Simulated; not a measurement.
# CsHgN3O6, PBE: a self-consistent calculation at fixed positions

Program: an electronic-structure code (development build), plane waves with its own PAW datasets. The cell is strained, with displaced atoms. It was generated, and needn't be a real material.

## Input

Lengths are in Å, energies in eV and positions fractional. Keys for the starting density, mixing and convergence are left out.

```yaml
crystal:
  lattice:
    - [5.378856, 0.062107, 0.023321]
    - [0.062107, 5.493624, 0.020983]
    - [0.023321, 0.020983, 5.59353]
  atoms:
    - { symbol: Cs, position: [0.98361, 0.972105, 0.981251] }
    - { symbol: Hg, position: [0.523152, 0.506094, 0.491209] }
    - { symbol: "N", position: [0.991855, 0.501821, 0.499971] }
    - { symbol: "N", position: [0.484558, 0.978964, 0.550655] }
    - { symbol: "N", position: [0.480135, 0.50477, 0.010127] }
    - { symbol: O, position: [0.975719, 0.244111, 0.505774] }
    - { symbol: O, position: [0.013163, 0.770506, 0.514607] }
    - { symbol: O, position: [0.485231, 0.992224, 0.23976] }
    - { symbol: O, position: [0.493428, 0.969221, 0.773089] }
    - { symbol: O, position: [0.225457, 0.505985, 0.0016] }
    - { symbol: O, position: [0.761208, 0.501981, 0.001348] }
kpoints:
  mp_grid: { grid: [4, 4, 3], shift: [0.0, 0.0, 0.5] }
magnetization:
  spin_polarized: false
scf:
  occupations: { method: fermi_dirac, width: 0.0244 }
  lower_state_search: "off"
hamiltonian:
  pseudopotentials: { kind: paw }
  xc: pbe
total_charge: 1
basis:
  ecutwfc: 420
```

## Result

- Free energy: -24021.7301 eV per cell, -2183.7936 eV per atom (its zero depends on the PAW datasets)
- Energy extrapolated to zero smearing: -24021.7165 eV per cell
- Valence electrons: 79
- k-points at the start of the run: 26
- Spin: not polarised

Electrons near each atom are the smooth valence density's integral over a sphere (radii in Å: Cs 1.40, Hg 1.40, N 1.02, O 0.95). The spheres may overlap, only waves up to 11 Å⁻¹ are summed, and the values aren't ionic charges.

| Atom | Electrons |
|---|---|
| Cs 1 | 6.69 |
| Hg 2 | 18.37 |
| N 3 | 4.81 |
| N 4 | 5.07 |
| N 5 | 4.87 |
| O 6 | 5.47 |
| O 7 | 5.40 |
| O 8 | 5.25 |
| O 9 | 5.78 |
| O 10 | 5.54 |
| O 11 | 5.37 |

Long-wave Fourier components of the smooth valence density, as its integral over the cell times exp(-iG·r), in electrons:

| h k l | d, Å | Re | Im |
|---|---|---|---|
| 0 0 1 | 5.593 | -13.7 | 1.18 |
| 0 1 0 | 5.492 | -14.3 | 4.02 |
| 1 0 0 | 5.378 | -13.6 | 2.11 |
| 0 1 1 | 3.933 | 5.21 | 2.86 |
| 0 1 -1 | 3.904 | 7.48 | -2.34 |
| 1 0 1 | 3.893 | 5.66 | -1.02 |
| 1 1 0 | 3.887 | 6.75 | -4.02 |
| 1 0 -1 | 3.860 | 5.84 | -3.51 |
| 1 -1 0 | 3.800 | 4.15 | -1.10 |
| 1 1 1 | 3.209 | -3.68 | 3.14 |
| 1 1 -1 | 3.175 | -4.00 | 5.35 |
| 1 -1 1 | 3.144 | -2.67 | 0.48 |
| 1 -1 -1 | 3.142 | -1.37 | 3.05 |
| 0 0 2 | 2.797 | 30.3 | -0.61 |

This state isn't known to be the ground state.
